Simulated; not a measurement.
# Mn4Se8Cs8, a composed functional: a self-consistent calculation at fixed positions

Program: an electronic-structure code (development build), plane waves with its own PAW datasets. The cell is strained, with displaced atoms. It was generated, and needn't be a real material.

## Input

Lengths are in Å, energies in eV and positions fractional. Keys for the starting density, mixing and convergence are left out.

```yaml
crystal:
  lattice:
    - [3.794201, 6.954694, 9.710521]
    - [7.500219, -0.011614, 0.04167]
    - [3.720799, 7.272167, -3.435829]
  atoms:
    - { symbol: Mn, position: [0.13265, 0.005979, 0.883235] }
    - { symbol: Mn, position: [0.641913, 0.995446, 0.377418] }
    - { symbol: Mn, position: [0.374367, 0.028227, 0.604869] }
    - { symbol: Mn, position: [0.886551, 0.956808, 0.143518] }
    - { symbol: Se, position: [0.461173, 0.275857, 0.348973] }
    - { symbol: Se, position: [0.965476, 0.304425, 0.83543] }
    - { symbol: Se, position: [0.045525, 0.720363, 0.141523] }
    - { symbol: Se, position: [0.549359, 0.743462, 0.64373] }
    - { symbol: Se, position: [0.287828, 0.076804, 0.885924] }
    - { symbol: Se, position: [0.819127, 0.09685, 0.389239] }
    - { symbol: Se, position: [0.210957, 0.854317, 0.628034] }
    - { symbol: Se, position: [0.700503, 0.895141, 0.087771] }
    - { symbol: Cs, position: [0.059221, 0.193772, 0.251979] }
    - { symbol: Cs, position: [0.581553, 0.174297, 0.705429] }
    - { symbol: Cs, position: [0.41529, 0.836858, 0.281014] }
    - { symbol: Cs, position: [0.942291, 0.77558, 0.783279] }
    - { symbol: Cs, position: [0.175791, 0.480151, 0.532879] }
    - { symbol: Cs, position: [0.694082, 0.502942, 0.039192] }
    - { symbol: Cs, position: [0.324538, 0.518296, 0.961106] }
    - { symbol: Cs, position: [0.833051, 0.457017, 0.500998] }
kpoints:
  mp_grid: { grid: [2, 3, 3], shift: [0.5, 0.5, 0.5] }
magnetization:
  spin_polarized: false
scf:
  occupations: { method: methfessel_paxton, width: 0.0428 }
  lower_state_search: "off"
hamiltonian:
  pseudopotentials: { kind: paw }
  xc: { exchange: r2scan, correlation: pbe }
basis:
  ecutwfc: 500
```

## Result

- Free energy: -104928.1785 eV per cell, -5246.4089 eV per atom (its zero depends on the PAW datasets)
- Energy extrapolated to zero smearing: -104928.1785 eV per cell
- Valence electrons: 260
- k-points at the start of the run: 9
- Spin: not polarised

Electrons near each atom are the smooth valence density's integral over a sphere (radii in Å: Mn 1.40, Se 1.40, Cs 1.40). The spheres may overlap, only waves up to 11 Å⁻¹ are summed, and the values aren't ionic charges.

| Atom | Electrons |
|---|---|
| Mn 1 | 14.39 |
| Mn 2 | 14.06 |
| Mn 3 | 14.20 |
| Mn 4 | 14.22 |
| Se 5 | 15.09 |
| Se 6 | 15.07 |
| Se 7 | 15.21 |
| Se 8 | 15.06 |
| Se 9 | 15.25 |
| Se 10 | 15.12 |
| Se 11 | 15.08 |
| Se 12 | 15.04 |
| Cs 13 | 6.73 |
| Cs 14 | 6.71 |
| Cs 15 | 6.71 |
| Cs 16 | 6.73 |
| Cs 17 | 6.73 |
| Cs 18 | 6.73 |
| Cs 19 | 6.72 |
| Cs 20 | 6.71 |

Long-wave Fourier components of the smooth valence density, as its integral over the cell times exp(-iG·r), in electrons:

| h k l | d, Å | Re | Im |
|---|---|---|---|
| 1 0 0 | 11.739 | 5.87 | -1.60 |
| 0 0 1 | 7.927 | -3.10 | 2.59 |
| 1 0 1 | 7.192 | 83.2 | -2.78 |
| 0 1 0 | 6.657 | 72.5 | 5.76 |
| 1 1 1 | 6.643 | 68.7 | -6.86 |
| 1 1 0 | 6.417 | -5.54 | 0.97 |
| 0 1 1 | 6.353 | -3.09 | 6.16 |
| 1 0 -1 | 6.085 | -4.23 | -1.35 |
| 2 0 0 | 5.869 | 1.03 | 0.69 |
| 2 1 1 | 5.341 | -2.42 | -8.15 |
| 1 -1 0 | 5.318 | -6.30 | -1.60 |
| 2 0 1 | 5.180 | 3.25 | -12.9 |
| 2 1 0 | 4.968 | 2.67 | -5.10 |
| 1 -1 -1 | 4.914 | 11.3 | 1.69 |

This state isn't known to be the ground state.
